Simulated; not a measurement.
# SePr, PBE: a self-consistent calculation at fixed positions

Program: an electronic-structure code (development build), plane waves with its own PAW datasets. The cell matches entry 1541613 of the Crystallography Open Database, at 0.991 times its volume per atom.

## Input

Lengths are in Å, energies in eV and positions fractional. Keys for the starting density, mixing and convergence are left out.

```yaml
crystal:
  lattice:
    - [0.0, 2.9646, 2.9646]
    - [2.9646, 0.0, 2.9646]
    - [2.9646, 2.9646, 0.0]
  atoms:
    - { symbol: Se, position: [0.5, 0.5, 0.5] }
    - { symbol: Pr, position: [0.0, 0.0, 0.0] }
kpoints:
  mp_grid: { grid: [5, 5, 5], shift: [0.0, 0.0, 0.0] }
magnetization:
  spin_polarized: false
scf:
  occupations: { method: fermi_dirac }
  lower_state_search: "off"
hamiltonian:
  pseudopotentials: { kind: paw }
  xc: pbe
basis:
  ecutwfc: 420
```

## Result

- Free energy: -12406.9840 eV per cell, -6203.4920 eV per atom (its zero depends on the PAW datasets)
- Energy extrapolated to zero smearing: -12406.7658 eV per cell
- Valence electrons: 29
- k-points at the start of the run: 10
- Spin: not polarised

Electrons near each atom are the smooth valence density's integral over a sphere (radii in Å: Se 1.40, Pr 1.40). The spheres may overlap, only waves up to 11 Å⁻¹ are summed, and the values aren't ionic charges.

| Atom | Electrons |
|---|---|
| Se 1 | 15.22 |
| Pr 2 | 10.43 |

Long-wave Fourier components of the smooth valence density, as its integral over the cell times exp(-iG·r), in electrons:

| h k l | d, Å | Re | Im |
|---|---|---|---|
| 0 0 1 | 3.423 | -5.17 | 0.00 |
| 0 1 0 | 3.423 | -5.17 | 0.00 |
| 1 0 0 | 3.423 | -5.17 | 0.00 |
| 1 1 1 | 3.423 | -5.17 | 0.00 |
| 0 1 1 | 2.965 | 16.3 | 0.00 |
| 1 0 1 | 2.965 | 16.3 | 0.00 |
| 1 1 0 | 2.965 | 16.3 | 0.00 |
| 0 1 -1 | 2.096 | 10.9 | 0.00 |
| 1 0 -1 | 2.096 | 10.9 | 0.00 |
| 1 1 2 | 2.096 | 10.9 | 0.00 |
| 1 -1 0 | 2.096 | 10.9 | 0.00 |
| 1 2 1 | 2.096 | 10.9 | 0.00 |
| 2 1 1 | 2.096 | 10.9 | 0.00 |
| 0 1 2 | 1.788 | -5.20 | 0.00 |

This state isn't known to be the ground state.
